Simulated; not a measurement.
# Si2PrOs2, r2SCAN: a self-consistent calculation at fixed positions

Program: an electronic-structure code (development build), plane waves with its own PAW datasets. The cell is a known structure type with other elements put in, at an estimated volume. It was generated, and needn't be a real material.

## Input

Lengths are in Å, energies in eV and positions fractional. Keys for the starting density, mixing and convergence are left out.

```yaml
crystal:
  lattice:
    - [0.0, 4.187122, 0.0]
    - [4.187122, 0.0, 0.0]
    - [2.093561, 2.093561, -4.826242]
  atoms:
    - { symbol: Si, position: [0.375, 0.375, 0.25] }
    - { symbol: Si, position: [0.625, 0.625, 0.75] }
    - { symbol: Pr, position: [0.0, 0.0, 0.0] }
    - { symbol: Os, position: [0.75, 0.25, 0.5] }
    - { symbol: Os, position: [0.25, 0.75, 0.5] }
kpoints:
  mp_grid: { grid: [5, 5, 4], shift: [0.5, 0.5, 0.0] }
magnetization:
  spin_polarized: false
scf:
  occupations: { method: fermi_dirac }
  lower_state_search: standard
hamiltonian:
  pseudopotentials: { kind: paw }
  xc: r2scan
basis:
  ecutwfc: 500
```

## Result

- Free energy: -31024.8406 eV per cell, -6204.9681 eV per atom (its zero depends on the PAW datasets)
- Energy extrapolated to zero smearing: -31024.7007 eV per cell
- Valence electrons: 53
- k-points at the start of the run: 33
- Spin: not polarised

Electrons near each atom are the smooth valence density's integral over a sphere (radii in Å: Si 1.40, Pr 1.40, Os 1.40). The spheres may overlap, only waves up to 11 Å⁻¹ are summed, and the values aren't ionic charges.

| Atom | Electrons |
|---|---|
| Si 1 | 4.08 |
| Si 2 | 4.08 |
| Pr 3 | 10.42 |
| Os 4 | 15.12 |
| Os 5 | 15.12 |

Long-wave Fourier components of the smooth valence density, as its integral over the cell times exp(-iG·r), in electrons:

| h k l | d, Å | Re | Im |
|---|---|---|---|
| 0 0 1 | 4.826 | -16.5 | 0.00 |
| 0 1 0 | 3.841 | 4.87 | 0.00 |
| 0 1 1 | 3.841 | 4.87 | 0.00 |
| 1 0 0 | 3.841 | 4.87 | 0.00 |
| 1 0 1 | 3.841 | 4.87 | 0.00 |
| 1 1 1 | 2.961 | -10.5 | 0.00 |
| 1 -1 0 | 2.961 | -10.5 | 0.00 |
| 0 1 2 | 2.551 | 5.08 | 0.00 |
| 0 1 -1 | 2.551 | 5.08 | 0.00 |
| 1 0 2 | 2.551 | 5.08 | 0.00 |
| 1 0 -1 | 2.551 | 5.08 | 0.00 |
| 1 1 0 | 2.524 | 18.9 | 0.00 |
| 1 1 2 | 2.524 | 18.9 | 0.00 |
| 1 -1 1 | 2.524 | 18.9 | 0.00 |

This state isn't known to be the ground state.
